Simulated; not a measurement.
# La2YbMg3Tl3, r2SCAN: a self-consistent calculation at fixed positions

Program: an electronic-structure code (development build), plane waves with its own PAW datasets. The cell is a crystal's, with a point defect. It was generated, and needn't be a real material.

## Input

Lengths are in Å, energies in eV and positions fractional. Keys for the starting density, mixing and convergence are left out.

```yaml
crystal:
  lattice:
    - [7.843387, 0.043091, 0.128366]
    - [-3.884375, 6.865264, -0.041034]
    - [0.078508, 0.016348, 4.874884]
  atoms:
    - { symbol: La, position: [0.423505, 0.979947, 0.031805] }
    - { symbol: Yb, position: [0.584987, 0.584661, 0.962815] }
    - { symbol: La, position: [0.01116, 0.42732, 0.035415] }
    - { symbol: Mg, position: [0.746175, 0.003, 0.489878] }
    - { symbol: Mg, position: [0.228188, 0.239532, 0.511246] }
    - { symbol: Mg, position: [0.989941, 0.747985, 0.50358] }
    - { symbol: Tl, position: [0.99975, 0.00379, 0.985889] }
    - { symbol: Tl, position: [0.663983, 0.338464, 0.508424] }
    - { symbol: Tl, position: [0.332703, 0.658549, 0.482492] }
kpoints:
  mp_grid: { grid: [3, 3, 4], shift: [0.0, 0.0, 0.0] }
magnetization:
  spin_polarized: false
scf:
  occupations: { method: fermi_dirac }
  lower_state_search: standard
hamiltonian:
  pseudopotentials: { kind: paw }
  xc: r2scan
basis:
  ecutwfc: 500
```

## Result

- Free energy: -66493.9088 eV per cell, -7388.2121 eV per atom (its zero depends on the PAW datasets)
- Energy extrapolated to zero smearing: -66493.8043 eV per cell
- Valence electrons: 115
- k-points at the start of the run: 19
- Spin: not polarised

Electrons near each atom are the smooth valence density's integral over a sphere (radii in Å: La 1.40, Yb 1.40, Mg 1.40, Tl 1.40). The spheres may overlap, only waves up to 11 Å⁻¹ are summed, and the values aren't ionic charges.

| Atom | Electrons |
|---|---|
| La 1 | 8.13 |
| Yb 2 | 21.92 |
| La 3 | 8.15 |
| Mg 4 | 8.84 |
| Mg 5 | 8.82 |
| Mg 6 | 8.82 |
| Tl 7 | 11.42 |
| Tl 8 | 11.43 |
| Tl 9 | 11.48 |

Long-wave Fourier components of the smooth valence density, as its integral over the cell times exp(-iG·r), in electrons:

| h k l | d, Å | Re | Im |
|---|---|---|---|
| 0 1 0 | 6.886 | -9.29 | 7.80 |
| 1 0 0 | 6.845 | -7.89 | 7.05 |
| 1 -1 0 | 6.782 | 16.2 | 2.26 |
| 0 0 1 | 4.873 | -1.88 | 2.25 |
| 1 0 1 | 4.030 | -9.04 | 3.06 |
| 1 -1 1 | 4.005 | 19.5 | 8.83 |
| 0 1 1 | 3.990 | -6.07 | 4.39 |
| 1 1 0 | 3.980 | 17.4 | -7.62 |
| 0 1 -1 | 3.966 | -4.10 | 10.7 |
| 1 -2 0 | 3.943 | -0.37 | 0.18 |
| 2 -1 0 | 3.920 | 4.32 | 1.39 |
| 1 0 -1 | 3.912 | -3.06 | 8.51 |
| 1 -1 -1 | 3.912 | 15.0 | -7.60 |
| 0 2 0 | 3.443 | 9.90 | -12.4 |

This state isn't known to be the ground state.
